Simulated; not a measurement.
# H4S2, r2SCAN: a self-consistent calculation at fixed positions

Program: an electronic-structure code (development build), plane waves with its own PAW datasets. The cell is strained, with displaced atoms. It was generated, and needn't be a real material.

## Input

Lengths are in Å, energies in eV and positions fractional. Keys for the starting density, mixing and convergence are left out.

```yaml
crystal:
  lattice:
    - [-2.927828, 6.016878, 3.007599]
    - [2.733763, -0.035493, 2.88452]
    - [2.771675, 2.967065, -0.073405]
  atoms:
    - { symbol: H, position: [0.131847, 0.442779, 0.261903] }
    - { symbol: H, position: [0.643633, 0.895024, 0.276412] }
    - { symbol: H, position: [0.351249, 0.155673, 0.820977] }
    - { symbol: H, position: [0.869815, 0.666109, 0.76703] }
    - { symbol: S, position: [0.964144, 0.993322, 0.031224] }
    - { symbol: S, position: [0.504834, 0.505719, 0.98146] }
kpoints:
  mp_grid: { grid: [3, 5, 5], shift: [0.5, 0.5, 0.5] }
magnetization:
  spin_polarized: false
scf:
  occupations: { method: fermi_dirac, width: 0.1043 }
  lower_state_search: "off"
hamiltonian:
  pseudopotentials: { kind: paw }
  xc: r2scan
basis:
  ecutwfc: 500
```

## Result

- Free energy: -1866.1696 eV per cell, -311.0283 eV per atom (its zero depends on the PAW datasets)
- Energy extrapolated to zero smearing: -1866.1585 eV per cell
- Valence electrons: 16
- k-points at the start of the run: 38
- Spin: not polarised

Electrons near each atom are the smooth valence density's integral over a sphere (radii in Å: H 0.66, S 1.32). The spheres may overlap, only waves up to 11 Å⁻¹ are summed, and the values aren't ionic charges.

| Atom | Electrons |
|---|---|
| H 1 | 0.37 |
| H 2 | 0.38 |
| H 3 | 0.38 |
| H 4 | 0.38 |
| S 5 | 4.82 |
| S 6 | 4.81 |

Long-wave Fourier components of the smooth valence density, as the integral over the cell of the density times exp(-iG·r), in electrons:

| h k l | d, Å | Re | Im |
|---|---|---|---|
| 1 0 0 | 6.872 | -0.03 | 1.26 |
| 1 0 1 | 3.584 | -0.04 | -0.37 |
| 0 1 0 | 3.509 | -0.07 | 0.45 |
| 2 0 0 | 3.436 | 5.46 | 1.19 |
| 0 0 1 | 3.398 | 6.10 | -0.28 |
| 0 1 1 | 3.350 | 0.12 | -0.82 |
| 1 -1 0 | 3.336 | 5.94 | 0.55 |
| 1 1 1 | 3.282 | 5.82 | 0.38 |
| 2 0 1 | 2.996 | 2.94 | 1.27 |
| 1 1 0 | 2.950 | 2.84 | 1.08 |
| 1 -1 -1 | 2.799 | 2.56 | -0.31 |
| 1 0 -1 | 2.694 | -0.22 | 0.91 |
| 2 1 1 | 2.683 | -0.09 | 0.56 |
| 2 -1 0 | 2.665 | -0.33 | 0.89 |

This state isn't known to be the ground state.
